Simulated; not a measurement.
# Er4Ir4, r2SCAN: a self-consistent calculation at fixed positions

Program: an electronic-structure code (development build), plane waves with its own PAW datasets. The cell is a known structure type with other elements put in, at an estimated volume. It was generated, and needn't be a real material.

## Input

Lengths are in Å, energies in eV and positions fractional. Keys for the starting density, mixing and convergence are left out.

```yaml
crystal:
  lattice:
    - [7.238846, 0.0, 0.0]
    - [0.0, 4.266673, 0.0]
    - [0.0, 0.0, 5.602598]
  atoms:
    - { symbol: Er, position: [0.181, 0.25, 0.128] }
    - { symbol: Er, position: [0.319, 0.75, 0.628] }
    - { symbol: Er, position: [0.681, 0.25, 0.372] }
    - { symbol: Er, position: [0.819, 0.75, 0.872] }
    - { symbol: Ir, position: [0.037, 0.25, 0.615] }
    - { symbol: Ir, position: [0.463, 0.75, 0.115] }
    - { symbol: Ir, position: [0.537, 0.25, 0.885] }
    - { symbol: Ir, position: [0.963, 0.75, 0.385] }
kpoints:
  mp_grid: { grid: [3, 4, 3], shift: [0.0, 0.5, 0.0] }
magnetization:
  spin_polarized: false
scf:
  occupations: { method: fermi_dirac }
  lower_state_search: standard
hamiltonian:
  pseudopotentials: { kind: paw }
  xc: r2scan
basis:
  ecutwfc: 500
```

## Result

- Free energy: -96186.2936 eV per cell, -12023.2867 eV per atom (its zero depends on the PAW datasets)
- Energy extrapolated to zero smearing: -96185.5343 eV per cell
- Valence electrons: 156
- k-points at the start of the run: 8
- Spin: not polarised

Electrons near each atom are the smooth valence density's integral over a sphere (radii in Å: Er 1.40, Ir 1.40). The spheres may overlap, only waves up to 11 Å⁻¹ are summed, and the values aren't ionic charges.

| Atom | Electrons |
|---|---|
| Er 1 | 20.03 |
| Er 2 | 20.03 |
| Er 3 | 20.03 |
| Er 4 | 20.03 |
| Ir 5 | 16.14 |
| Ir 6 | 16.14 |
| Ir 7 | 16.14 |
| Ir 8 | 16.14 |

Long-wave Fourier components of the smooth valence density, as the integral over the cell of the density times exp(-iG·r), in electrons:

| h k l | d, Å | Re | Im |
|---|---|---|---|
| 1 0 1 | 4.431 | -18.0 | 0.00 |
| 1 0 -1 | 4.431 | -18.0 | 0.00 |
| 2 0 0 | 3.619 | -0.05 | 0.00 |
| 0 1 1 | 3.394 | -15.3 | 0.00 |
| 0 1 -1 | 3.394 | 15.3 | 0.00 |
| 1 1 1 | 3.073 | -30.0 | 0.00 |
| 1 1 -1 | 3.073 | -30.0 | 0.00 |
| 1 -1 1 | 3.073 | 30.0 | 0.00 |
| 1 -1 -1 | 3.073 | 30.0 | 0.00 |
| 2 0 1 | 3.040 | -20.2 | 0.00 |
| 2 0 -1 | 3.040 | 20.2 | 0.00 |
| 0 0 2 | 2.801 | 2.42 | 0.00 |
| 2 1 0 | 2.760 | -58.2 | 0.00 |
| 2 -1 0 | 2.760 | 58.2 | 0.00 |

This state isn't known to be the ground state. Spin polarisation was switched off, and a magnetic state may lie much lower.
